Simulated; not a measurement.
# Mg2H4, PBE: a self-consistent calculation at fixed positions

Program: an electronic-structure code (development build), plane waves with its own PAW datasets. The cell is strained, with displaced atoms. It was generated, and needn't be a real material.

## Input

Lengths are in Å, energies in eV and positions fractional. Keys for the starting density, mixing and convergence are left out.

```yaml
crystal:
  lattice:
    - [4.521701, -0.069297, -0.029943]
    - [-0.069297, 4.449457, 0.006192]
    - [-0.019826, 0.0041, 3.015023]
  atoms:
    - { symbol: Mg, position: [0.98084, 0.972905, 0.991531] }
    - { symbol: Mg, position: [0.48841, 0.488713, 0.500452] }
    - { symbol: H, position: [0.323702, 0.27044, 0.011787] }
    - { symbol: H, position: [0.274638, 0.840501, 0.504404] }
    - { symbol: H, position: [0.697222, 0.672673, 0.959449] }
    - { symbol: H, position: [0.764324, 0.193401, 0.505806] }
kpoints:
  mp_grid: { grid: [4, 4, 6], shift: [0.0, 0.0, 0.0] }
magnetization:
  spin_polarized: false
scf:
  occupations: { method: fermi_dirac }
  lower_state_search: "off"
hamiltonian:
  pseudopotentials: { kind: paw }
  xc: pbe
total_charge: 1
basis:
  ecutwfc: 420
```

## Result

- Free energy: -3913.6545 eV per cell, -652.2757 eV per atom (its zero depends on the PAW datasets)
- Energy extrapolated to zero smearing: -3913.6150 eV per cell
- Valence electrons: 23
- k-points at the start of the run: 52
- Spin: not polarised

Electrons near each atom are the smooth valence density's integral over a sphere (radii in Å: Mg 1.40, H 0.66). The spheres may overlap, only waves up to 11 Å⁻¹ are summed, and the values aren't ionic charges.

| Atom | Electrons |
|---|---|
| Mg 1 | 8.83 |
| Mg 2 | 9.01 |
| H 3 | 0.62 |
| H 4 | 0.59 |
| H 5 | 0.65 |
| H 6 | 0.61 |

Long-wave Fourier components of the smooth valence density, as its integral over the cell times exp(-iG·r), in electrons:

| h k l | d, Å | Re | Im |
|---|---|---|---|
| 1 0 0 | 4.520 | -0.81 | 0.48 |
| 0 1 0 | 4.448 | 0.15 | 0.62 |
| 1 -1 0 | 3.220 | 14.6 | -0.68 |
| 1 1 0 | 3.122 | 14.1 | 2.65 |
| 0 0 1 | 3.015 | -0.01 | 0.60 |
| 1 0 -1 | 2.523 | 12.8 | 0.98 |
| 0 1 1 | 2.498 | 11.7 | 1.84 |
| 1 0 1 | 2.493 | 12.2 | 1.56 |
| 0 1 -1 | 2.493 | 12.2 | 1.30 |
| 2 0 0 | 2.260 | 10.4 | 2.71 |
| 0 2 0 | 2.224 | 10.5 | 2.74 |
| 1 -1 -1 | 2.213 | 1.95 | -1.01 |
| 1 -1 1 | 2.189 | 1.95 | -0.16 |
| 1 1 -1 | 2.177 | -1.93 | 0.67 |

This state isn't known to be the ground state.
